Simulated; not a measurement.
# Bi2O4Br2Sr2, PBE: a self-consistent calculation at fixed positions

Program: an electronic-structure code (development build), plane waves with its own PAW datasets. The cell is strained, with displaced atoms. It was generated, and needn't be a real material.

## Input

Lengths are in Å, energies in eV and positions fractional. Keys for the starting density, mixing and convergence are left out.

```yaml
crystal:
  lattice:
    - [5.878612, -0.178789, -0.139857]
    - [3.13808, -6.489393, -0.20469]
    - [0.136908, -0.118657, -5.437746]
  atoms:
    - { symbol: Bi, position: [0.109641, 0.795857, 0.756524] }
    - { symbol: Bi, position: [0.898674, 0.176287, 0.242196] }
    - { symbol: O, position: [0.231535, 0.0076, 0.991291] }
    - { symbol: O, position: [0.749012, 0.000744, 0.512688] }
    - { symbol: O, position: [0.765071, 0.974159, 0.990927] }
    - { symbol: O, position: [0.246533, 0.001631, 0.52774] }
    - { symbol: Br, position: [0.748694, 0.527303, 0.745263] }
    - { symbol: Br, position: [0.242971, 0.476819, 0.219283] }
    - { symbol: Sr, position: [0.433036, 0.1787, 0.745471] }
    - { symbol: Sr, position: [0.619949, 0.791008, 0.258754] }
kpoints:
  mp_grid: { grid: [4, 3, 4], shift: [0.0, 0.5, 0.5] }
magnetization:
  spin_polarized: false
scf:
  occupations: { method: gaussian, width: 0.0115 }
  lower_state_search: "off"
hamiltonian:
  pseudopotentials: { kind: paw }
  xc: pbe
basis:
  ecutwfc: 420
```

## Result

- Free energy: -39725.2151 eV per cell, -3972.5215 eV per atom (its zero depends on the PAW datasets)
- Energy extrapolated to zero smearing: -39725.2151 eV per cell
- Valence electrons: 88
- k-points at the start of the run: 24
- Spin: not polarised

Electrons near each atom are the smooth valence density's integral over a sphere (radii in Å: Bi 1.40, O 0.95, Br 1.40, Sr 1.40). The spheres may overlap, only waves up to 11 Å⁻¹ are summed, and the values aren't ionic charges.

| Atom | Electrons |
|---|---|
| Bi 1 | 12.66 |
| Bi 2 | 12.64 |
| O 3 | 5.62 |
| O 4 | 5.68 |
| O 5 | 5.68 |
| O 6 | 5.61 |
| Br 7 | 6.11 |
| Br 8 | 6.11 |
| Sr 9 | 8.35 |
| Sr 10 | 8.15 |

Long-wave Fourier components of the smooth valence density, as the integral over the cell of the density times exp(-iG·r), in electrons:

| h k l | d, Å | Re | Im |
|---|---|---|---|
| 0 1 0 | 6.387 | 26.3 | 2.02 |
| 1 1 0 | 5.455 | 6.30 | 2.06 |
| 0 0 1 | 5.430 | 1.39 | 2.22 |
| 1 0 0 | 5.213 | 7.62 | 1.53 |
| 0 1 1 | 4.222 | -9.12 | 1.63 |
| 0 1 -1 | 4.056 | 7.80 | -1.01 |
| 1 1 1 | 3.972 | -7.43 | 0.94 |
| 1 0 1 | 3.809 | 12.8 | -2.64 |
| 1 1 -1 | 3.736 | 9.17 | 0.95 |
| 1 0 -1 | 3.714 | -8.53 | 0.45 |
| 1 2 0 | 3.548 | 1.54 | -0.49 |
| 1 -1 0 | 3.352 | 0.42 | -0.11 |
| 0 2 0 | 3.193 | 5.12 | -2.86 |
| 1 2 1 | 3.059 | -31.1 | -3.35 |

This state isn't known to be the ground state.
